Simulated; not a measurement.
# K4Ge2As4, PBE with spin-orbit coupling: a self-consistent calculation at fixed positions

Program: an electronic-structure code (development build), plane waves with its own PAW datasets. The cell is a crystal's, with a point defect. It was generated, and needn't be a real material.

## Input

Lengths are in Å, energies in eV and positions fractional. Keys for the starting density, mixing and convergence are left out.

```yaml
crystal:
  lattice:
    - [0.0016, 0.003565, 6.549311]
    - [6.646086, -3.511384, 3.274367]
    - [6.644965, 3.51229, -3.271118]
  atoms:
    - { symbol: K, position: [0.335609, 0.015458, 0.691714] }
    - { symbol: K, position: [0.656014, 0.984052, 0.301793] }
    - { symbol: K, position: [0.168025, 0.689492, 0.01748] }
    - { symbol: K, position: [0.832917, 0.307412, 0.991716] }
    - { symbol: Ge, position: [0.245889, 0.495528, 0.495468] }
    - { symbol: As, position: [0.756576, 0.500338, 0.503145] }
    - { symbol: As, position: [0.335517, 0.77249, 0.434875] }
    - { symbol: Ge, position: [0.674682, 0.2314, 0.563319] }
    - { symbol: As, position: [0.179203, 0.429719, 0.770117] }
    - { symbol: As, position: [0.821716, 0.578098, 0.217081] }
kpoints:
  mp_grid: { grid: [4, 3, 3], shift: [0.0, 0.0, 0.0] }
magnetization:
  noncollinear: true
  spin_orbit: true
scf:
  occupations: { method: fermi_dirac }
hamiltonian:
  pseudopotentials: { kind: paw_fr }
  xc: pbe
basis:
  ecutwfc: 420
```

## Result

- Free energy: -34168.8546 eV per cell, -3416.8855 eV per atom (its zero depends on the PAW datasets)
- Energy extrapolated to zero smearing: -34168.8149 eV per cell
- Valence electrons: 124
- k-points at the start of the run: 19
- Spin: spinor wavefunctions, with every site's spin moment under 0.01 μB

Electrons near each atom are the smooth valence density's integral over a sphere (radii in Å: K 1.40, Ge 1.40, As 1.40). The spheres may overlap, only waves up to 11 Å⁻¹ are summed, and the values aren't ionic charges.

| Atom | Electrons |
|---|---|
| K 1 | 7.82 |
| K 2 | 7.82 |
| K 3 | 7.82 |
| K 4 | 7.83 |
| Ge 5 | 13.14 |
| As 6 | 14.22 |
| As 7 | 14.08 |
| Ge 8 | 12.97 |
| As 9 | 14.14 |
| As 10 | 14.11 |

Long-wave Fourier components of the smooth valence density, as its integral over the cell times exp(-iG·r), in electrons:

| h k l | d, Å | Re | Im |
|---|---|---|---|
| 0 1 1 | 6.646 | 33.5 | -0.29 |
| 0 0 1 | 6.213 | -35.8 | -0.92 |
| 0 1 0 | 6.212 | -37.3 | 1.03 |
| 1 1 0 | 5.876 | -1.29 | -1.80 |
| 1 0 -1 | 5.874 | -2.34 | 0.01 |
| 1 0 0 | 4.794 | -0.68 | 0.17 |
| 1 1 -1 | 4.788 | 0.48 | 1.34 |
| 1 1 1 | 3.889 | -17.7 | 1.74 |
| 1 -1 -1 | 3.887 | 18.9 | -0.96 |
| 1 2 0 | 3.885 | 20.1 | -1.52 |
| 1 0 -2 | 3.885 | -19.5 | 3.00 |
| 0 1 2 | 3.748 | -25.4 | 1.02 |
| 0 2 1 | 3.748 | -26.7 | -0.79 |
| 1 2 1 | 3.670 | -1.95 | -0.04 |

This state isn't known to be the ground state.
